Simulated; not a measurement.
# Cs2MoCl6, r2SCAN: a self-consistent calculation at fixed positions

Program: an electronic-structure code (development build), plane waves with its own PAW datasets. The cell is a slab in vacuum. It was generated, and needn't be a real material.

## Input

Lengths are in Å, energies in eV and positions fractional. Keys for the starting density, mixing and convergence are left out.

```yaml
crystal:
  lattice:
    - [7.400362, 0.0, 0.0]
    - [3.465657, 6.34756, 0.0]
    - [0.0, 0.0, 17.22944]
  atoms:
    - { symbol: Cs, position: [0.517082, 0.519323, 0.263872] }
    - { symbol: Cs, position: [0.825713, 0.868715, 0.077808] }
    - { symbol: Mo, position: [0.165574, 0.181282, 0.171672] }
    - { symbol: Cl, position: [0.475449, 0.053673, 0.25388] }
    - { symbol: Cl, position: [0.328708, 0.848121, 0.101042] }
    - { symbol: Cl, position: [0.843553, 0.334547, 0.094974] }
    - { symbol: Cl, position: [0.024011, 0.524393, 0.250758] }
    - { symbol: Cl, position: [0.335557, 0.318771, 0.090546] }
    - { symbol: Cl, position: [0.000599, 0.052766, 0.258832] }
kpoints:
  mp_grid: { grid: [3, 3, 1], shift: [0.0, 0.0, 0.0] }
magnetization:
  spin_polarized: false
scf:
  occupations: { method: fermi_dirac, width: 0.0406 }
  lower_state_search: "off"
hamiltonian:
  pseudopotentials: { kind: paw }
  xc: r2scan
basis:
  ecutwfc: 500
```

## Result

- Free energy: -22854.6126 eV per cell, -2539.4014 eV per atom (its zero depends on the PAW datasets)
- Energy extrapolated to zero smearing: -22854.5587 eV per cell
- Valence electrons: 74
- k-points at the start of the run: 5
- Spin: not polarised

Electrons near each atom are the smooth valence density's integral over a sphere (radii in Å: Cs 1.40, Mo 1.40, Cl 1.28). The spheres may overlap, only waves up to 11 Å⁻¹ are summed, and the values aren't ionic charges.

| Atom | Electrons |
|---|---|
| Cs 1 | 6.67 |
| Cs 2 | 6.67 |
| Mo 3 | 12.32 |
| Cl 4 | 6.21 |
| Cl 5 | 6.22 |
| Cl 6 | 6.21 |
| Cl 7 | 6.18 |
| Cl 8 | 6.23 |
| Cl 9 | 6.22 |

Long-wave Fourier components of the smooth valence density, as the integral over the cell of the density times exp(-iG·r), in electrons:

| h k l | d, Å | Re | Im |
|---|---|---|---|
| 0 0 1 | 17.229 | 29.7 | -57.0 |
| 0 0 2 | 8.615 | -22.8 | -32.7 |
| 1 0 0 | 6.495 | 5.90 | -11.0 |
| 0 1 0 | 6.348 | 6.17 | -13.9 |
| 1 1 0 | 6.290 | -6.73 | -9.91 |
| 1 0 1 | 6.078 | -6.75 | -8.80 |
| 1 0 -1 | 6.078 | 13.9 | 0.55 |
| 0 1 1 | 5.956 | -7.71 | -9.87 |
| 0 1 -1 | 5.956 | 16.5 | -1.33 |
| 1 1 1 | 5.909 | -13.7 | 1.81 |
| 1 1 -1 | 5.909 | 5.29 | -8.95 |
| 0 0 3 | 5.743 | -11.5 | 1.34 |
| 1 0 2 | 5.186 | -10.4 | 2.27 |
| 1 0 -2 | 5.186 | 6.05 | 12.6 |

This state isn't known to be the ground state.
